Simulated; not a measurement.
# GaCrCo2, r2SCAN: a self-consistent calculation at fixed positions

Program: an electronic-structure code (development build), plane waves with its own PAW datasets. The cell is a crystal's, with a point defect. It was generated, and needn't be a real material.

## Input

Lengths are in Å, energies in eV and positions fractional. Keys for the starting density, mixing and convergence are left out.

```yaml
crystal:
  lattice:
    - [0.006586, 2.90803, 2.93839]
    - [2.962375, -0.007843, 2.95282]
    - [2.98329, 2.943375, -0.028758]
  atoms:
    - { symbol: Ga, position: [0.058058, 0.932748, 0.99155] }
    - { symbol: Cr, position: [0.489473, 0.495266, 0.49581] }
    - { symbol: Co, position: [0.270075, 0.192357, 0.230476] }
    - { symbol: Co, position: [0.694902, 0.709826, 0.777469] }
kpoints:
  mp_grid: { grid: [5, 5, 5], shift: [0.5, 0.0, 0.5] }
magnetization:
  spin_polarized: false
scf:
  occupations: { method: cold, width: 0.0199 }
  lower_state_search: "off"
hamiltonian:
  pseudopotentials: { kind: paw }
  xc: r2scan
basis:
  ecutwfc: 500
```

## Result

- Free energy: -17434.1559 eV per cell, -4358.5390 eV per atom (its zero depends on the PAW datasets)
- Energy extrapolated to zero smearing: -17434.1559 eV per cell
- Valence electrons: 61
- k-points at the start of the run: 63
- Spin: not polarised

Electrons near each atom are the smooth valence density's integral over a sphere (radii in Å: Ga 1.40, Cr 1.40, Co 1.39). The spheres may overlap, only waves up to 11 Å⁻¹ are summed, and the values aren't ionic charges.

| Atom | Electrons |
|---|---|
| Ga 1 | 12.53 |
| Cr 2 | 13.45 |
| Co 3 | 16.88 |
| Co 4 | 16.93 |

Long-wave Fourier components of the smooth valence density, as the integral over the cell of the density times exp(-iG·r), in electrons:

| h k l | d, Å | Re | Im |
|---|---|---|---|
| 0 0 1 | 3.442 | 3.57 | 0.15 |
| 0 1 0 | 3.410 | 0.16 | 4.16 |
| 1 1 1 | 3.398 | 0.46 | 0.19 |
| 1 0 0 | 3.388 | -7.29 | -4.83 |
| 0 1 1 | 2.969 | -6.36 | -2.21 |
| 1 1 0 | 2.960 | -4.32 | -8.67 |
| 1 0 1 | 2.929 | -7.09 | -4.06 |
| 1 0 -1 | 2.101 | 31.7 | -0.15 |
| 0 1 -1 | 2.097 | 32.3 | 9.08 |
| 1 1 2 | 2.095 | 32.3 | 9.28 |
| 1 2 1 | 2.091 | 28.1 | 17.4 |
| 1 -1 0 | 2.076 | 30.3 | -8.48 |
| 2 1 1 | 2.067 | 30.1 | 8.61 |
| 0 1 2 | 1.797 | -6.02 | 1.23 |

This state isn't known to be the ground state. Spin polarisation was switched off, and a magnetic state may lie much lower.
